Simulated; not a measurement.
# PdLi2O2, PBE: a self-consistent calculation at fixed positions

Program: an electronic-structure code (development build), plane waves with its own PAW datasets. The cell is a known structure type with other elements put in, at an estimated volume. It was generated, and needn't be a real material.

## Input

Lengths are in Å, energies in eV and positions fractional. Keys for the starting density, mixing and convergence are left out.

```yaml
crystal:
  lattice:
    - [0.0, 2.83083782, 0.0]
    - [3.81282058, 0.0, 0.0]
    - [1.90640979, 1.41541891, -4.59718378]
  atoms:
    - { symbol: Pd, position: [0.0, 0.5, 0.0] }
    - { symbol: Li, position: [0.293, 0.793, 0.414] }
    - { symbol: Li, position: [0.707, 0.207, 0.586] }
    - { symbol: O, position: [0.356, 0.356, 0.288] }
    - { symbol: O, position: [0.644, 0.644, 0.712] }
kpoints:
  mp_grid: { grid: [7, 5, 4], shift: [0.0, 0.5, 0.0] }
magnetization:
  spin_polarized: false
scf:
  occupations: { method: fermi_dirac }
  lower_state_search: "off"
hamiltonian:
  pseudopotentials: { kind: paw }
  xc: pbe
basis:
  ecutwfc: 420
```

## Result

- Free energy: -8518.4755 eV per cell, -1703.6951 eV per atom (its zero depends on the PAW datasets)
- Energy extrapolated to zero smearing: -8518.4755 eV per cell
- Valence electrons: 36
- k-points at the start of the run: 71
- Spin: not polarised

Electrons near each atom are the smooth valence density's integral over a sphere (radii in Å: Pd 1.40, Li 1.40, O 0.95). The spheres may overlap, only waves up to 11 Å⁻¹ are summed, and the values aren't ionic charges.

| Atom | Electrons |
|---|---|
| Pd 1 | 18.10 |
| Li 2 | 3.70 |
| Li 3 | 3.70 |
| O 4 | 5.80 |
| O 5 | 5.80 |

Long-wave Fourier components of the smooth valence density, as its integral over the cell times exp(-iG·r), in electrons:

| h k l | d, Å | Re | Im |
|---|---|---|---|
| 0 0 1 | 4.597 | 8.16 | 0.00 |
| 0 1 0 | 3.522 | -17.8 | 0.00 |
| 0 1 1 | 3.522 | -17.8 | 0.00 |
| 1 0 0 | 2.705 | 4.59 | 0.00 |
| 1 0 1 | 2.705 | 4.59 | 0.00 |
| 0 1 2 | 2.389 | -4.86 | 0.00 |
| 0 1 -1 | 2.389 | -4.86 | 0.00 |
| 0 0 2 | 2.299 | 4.29 | 0.00 |
| 1 1 1 | 2.273 | -4.96 | 0.00 |
| 1 -1 0 | 2.273 | -4.96 | 0.00 |
| 1 0 2 | 2.079 | 16.1 | 0.00 |
| 1 0 -1 | 2.079 | 16.1 | 0.00 |
| 1 1 0 | 2.038 | -6.56 | 0.00 |
| 1 1 2 | 2.038 | -6.56 | 0.00 |

This state isn't known to be the ground state.
